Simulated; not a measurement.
# Li4Si2Ba2, a composed functional: a self-consistent calculation at fixed positions

Program: an electronic-structure code (development build), plane waves with its own PAW datasets. The cell is strained, with displaced atoms. It was generated, and needn't be a real material.

## Input

Lengths are in Å, energies in eV and positions fractional. Keys for the starting density, mixing and convergence are left out.

```yaml
crystal:
  lattice:
    - [4.736507, -0.00088, 0.007838]
    - [-0.001253, 6.77155, -0.013378]
    - [0.010336, -0.012387, 6.332426]
  atoms:
    - { symbol: Li, position: [0.997426, 0.242994, 0.602003] }
    - { symbol: Li, position: [0.96979, 0.749699, 0.58988] }
    - { symbol: Li, position: [0.455417, 0.263211, 0.414824] }
    - { symbol: Li, position: [0.526887, 0.760943, 0.403265] }
    - { symbol: Si, position: [0.978682, 0.491374, 0.306017] }
    - { symbol: Si, position: [0.503563, 0.002328, 0.712088] }
    - { symbol: Ba, position: [0.003951, 0.998384, 0.089184] }
    - { symbol: Ba, position: [0.496002, 0.516905, 0.887037] }
kpoints:
  mp_grid: { grid: [2, 2, 2], shift: [0, 0, 0] }
magnetization:
  spin_polarized: false
scf:
  occupations: { method: fermi_dirac, width: 0.0292 }
hamiltonian:
  pseudopotentials: { kind: paw }
  xc:
    exchange: pbe
    correlation: pbe
    exx: [{ coeff: 0.271, omega: 0.823 }, { coeff: 0.119 }]
basis:
  ecutwfc: 420
```

## Result

The hybrid ran on the mesh above. Its free energy and density were then corrected to a 4×3×3 mesh, by adding the change that a PBE run showed between the two meshes.

- Free energy: -14001.3755 eV per cell, -1750.1719 eV per atom (its zero depends on the PAW datasets)
- Valence electrons: 40
- k-points at the start of the run: 8
- Spin: not polarised

Electrons near each atom are the smooth valence density's integral over a sphere (radii in Å: Li 1.40, Si 1.40, Ba 1.40). The spheres may overlap, only waves up to 11 Å⁻¹ are summed, and the values aren't ionic charges.

| Atom | Electrons |
|---|---|
| Li 1 | 2.69 |
| Li 2 | 2.70 |
| Li 3 | 2.66 |
| Li 4 | 2.67 |
| Si 5 | 3.06 |
| Si 6 | 3.08 |
| Ba 7 | 7.36 |
| Ba 8 | 7.35 |

Long-wave Fourier components of the smooth valence density, as the integral over the cell of the density times exp(-iG·r), in electrons:

| h k l | d, Å | Re | Im |
|---|---|---|---|
| 0 1 0 | 6.771 | 0.13 | 0.67 |
| 0 0 1 | 6.332 | 1.51 | 1.14 |
| 1 0 0 | 4.737 | 0.06 | 0.34 |
| 0 1 -1 | 4.634 | 1.02 | 2.55 |
| 0 1 1 | 4.616 | 0.61 | -1.42 |
| 1 -1 0 | 3.882 | 7.39 | 0.50 |
| 1 1 0 | 3.881 | 4.86 | -0.78 |
| 1 0 1 | 3.799 | 0.13 | -5.45 |
| 1 0 -1 | 3.787 | 0.32 | 4.52 |
| 0 2 0 | 3.386 | 3.42 | -0.25 |
| 1 -1 1 | 3.317 | 5.64 | 0.50 |
| 1 1 1 | 3.309 | 8.12 | 0.35 |
| 1 1 -1 | 3.308 | 8.24 | -1.08 |
| 1 -1 -1 | 3.302 | 6.62 | 0.18 |

This state isn't known to be the ground state.
